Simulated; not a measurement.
# Ni4La2, a composed functional: a self-consistent calculation at fixed positions

Program: an electronic-structure code (development build), plane waves with its own PAW datasets. The cell is a known structure type with other elements put in, then strained and with its atoms displaced. It was generated, and needn't be a real material.

## Input

Lengths are in Å, energies in eV and positions fractional. Keys for the starting density, mixing and convergence are left out.

```yaml
crystal:
  lattice:
    - [-0.031455, 3.649864, 3.738281]
    - [3.792168, -0.065466, 3.772293]
    - [3.737799, 3.629506, -0.011097]
  atoms:
    - { symbol: Ni, position: [0.602836, 0.679599, 0.587544] }
    - { symbol: Ni, position: [0.104749, 0.636563, 0.682024] }
    - { symbol: Ni, position: [0.651615, 0.65317, 0.093758] }
    - { symbol: Ni, position: [0.632712, 0.123323, 0.682922] }
    - { symbol: La, position: [0.971092, 0.025187, 0.996506] }
    - { symbol: La, position: [0.236669, 0.272239, 0.221699] }
kpoints:
  mp_grid: { grid: [4, 4, 4], shift: [0.5, 0.0, 0.5] }
magnetization:
  spin_polarized: false
scf:
  occupations: { method: fermi_dirac, width: 0.014 }
  lower_state_search: "off"
hamiltonian:
  pseudopotentials: { kind: paw }
  xc: { exchange: { b88: 0.87, pbe: 0.13 }, correlation: pbesol }
basis:
  ecutwfc: 420
```

## Result

- Free energy: -35973.3086 eV per cell, -5995.5514 eV per atom (its zero depends on the PAW datasets)
- Energy extrapolated to zero smearing: -35973.3078 eV per cell
- Valence electrons: 94
- k-points at the start of the run: 32
- Spin: not polarised

Electrons near each atom are the smooth valence density's integral over a sphere (radii in Å: Ni 1.38, La 1.40). The spheres may overlap, only waves up to 11 Å⁻¹ are summed, and the values aren't ionic charges.

| Atom | Electrons |
|---|---|
| Ni 1 | 17.58 |
| Ni 2 | 17.71 |
| Ni 3 | 17.73 |
| Ni 4 | 17.69 |
| La 5 | 8.48 |
| La 6 | 8.47 |

Long-wave Fourier components of the smooth valence density, as its integral over the cell times exp(-iG·r), in electrons:

| h k l | d, Å | Re | Im |
|---|---|---|---|
| 0 1 0 | 4.375 | -9.14 | 20.4 |
| 1 0 0 | 4.322 | -12.7 | 18.9 |
| 0 0 1 | 4.291 | -5.53 | 21.7 |
| 1 1 1 | 4.273 | -24.5 | -4.22 |
| 0 1 1 | 3.780 | -3.02 | -0.47 |
| 1 1 0 | 3.761 | -8.36 | 1.60 |
| 1 0 1 | 3.671 | 2.57 | 1.58 |
| 1 2 1 | 2.674 | 6.42 | -0.35 |
| 1 -1 0 | 2.664 | 4.89 | 6.06 |
| 1 0 -1 | 2.658 | 7.90 | 1.52 |
| 0 1 -1 | 2.643 | 5.21 | -4.95 |
| 2 1 1 | 2.611 | 4.41 | -8.06 |
| 1 1 2 | 2.604 | 0.11 | -19.4 |
| 0 2 1 | 2.293 | 25.6 | 6.73 |

This state isn't known to be the ground state.
